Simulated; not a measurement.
# Zn2W2O8, PBE: a self-consistent calculation at fixed positions

Program: an electronic-structure code (development build), plane waves with its own PAW datasets. The cell is strained, with displaced atoms. It was generated, and needn't be a real material.

## Input

Lengths are in Å, energies in eV and positions fractional. Keys for the starting density, mixing and convergence are left out.

```yaml
crystal:
  lattice:
    - [4.72797279, -0.00276347, 0.00642963]
    - [-0.00336838, 5.76260208, 0.00988036]
    - [-0.0480445, 0.00854158, 4.97647145]
  atoms:
    - { symbol: Zn, position: [0.49071797, 0.68917397, 0.24594403] }
    - { symbol: Zn, position: [0.49670683, 0.3213166, 0.74752703] }
    - { symbol: W, position: [0.99333238, 0.18104508, 0.25480729], spin: 1.0 }
    - { symbol: W, position: [0.00268013, 0.81937293, 0.75452726], spin: 1.0 }
    - { symbol: O, position: [0.25094795, 0.35704395, 0.3887886] }
    - { symbol: O, position: [0.76407786, 0.34840846, 0.11739655] }
    - { symbol: O, position: [0.7555264, 0.64631896, 0.62203085] }
    - { symbol: O, position: [0.24151559, 0.64063633, 0.90300384] }
    - { symbol: O, position: [0.20200171, 0.89395215, 0.47159764] }
    - { symbol: O, position: [0.8061328, 0.89327923, 0.02102743] }
    - { symbol: O, position: [0.79780601, 0.10217575, 0.51995291] }
    - { symbol: O, position: [0.20536895, 0.1019802, 0.98548046] }
kpoints:
  mp_grid: { grid: [4, 3, 4], shift: [0.5, 0.0, 0.5] }
magnetization:
  spin_polarized: true
scf:
  occupations: { method: gaussian, width: 0.1457 }
hamiltonian:
  pseudopotentials: { kind: paw }
  xc: pbe
basis:
  ecutwfc: 420
```

## Result

- Free energy: -31944.7257 eV per cell, -2662.0605 eV per atom (its zero depends on the PAW datasets)
- Energy extrapolated to zero smearing: -31944.7257 eV per cell
- Valence electrons: 100
- k-points at the start of the run: 24
- Spin: collinear, with every site's spin moment under 0.01 μB

Electrons near each atom are the smooth valence density's integral over a sphere (radii in Å: Zn 1.40, W 1.40, O 0.95). The spheres may overlap, only waves up to 11 Å⁻¹ are summed, and the values aren't ionic charges.

| Atom | Electrons |
|---|---|
| Zn 1 | 11.02 |
| Zn 2 | 10.97 |
| W 3 | 15.60 |
| W 4 | 15.31 |
| O 5 | 5.87 |
| O 6 | 6.03 |
| O 7 | 5.91 |
| O 8 | 5.90 |
| O 9 | 5.92 |
| O 10 | 5.99 |
| O 11 | 5.99 |
| O 12 | 5.92 |

Long-wave Fourier components of the smooth valence density, as its integral over the cell times exp(-iG·r), in electrons:

| h k l | d, Å | Re | Im |
|---|---|---|---|
| 0 1 0 | 5.763 | 5.08 | 0.34 |
| 0 0 1 | 4.976 | 0.53 | -0.79 |
| 1 0 0 | 4.728 | 7.92 | -0.77 |
| 0 1 1 | 3.773 | -7.98 | 0.28 |
| 0 1 -1 | 3.760 | 7.63 | 1.99 |
| 1 -1 0 | 3.657 | 18.0 | 0.58 |
| 1 1 0 | 3.653 | 19.6 | 0.67 |
| 1 0 -1 | 3.442 | 1.20 | -0.17 |
| 1 0 1 | 3.413 | -0.23 | -0.57 |
| 1 -1 -1 | 2.959 | -28.7 | -1.99 |
| 1 1 -1 | 2.951 | 27.8 | 1.12 |
| 1 1 1 | 2.939 | -27.1 | -1.09 |
| 1 -1 1 | 2.935 | 27.5 | 1.79 |
| 0 2 0 | 2.881 | -19.9 | 0.75 |

This state isn't known to be the ground state.
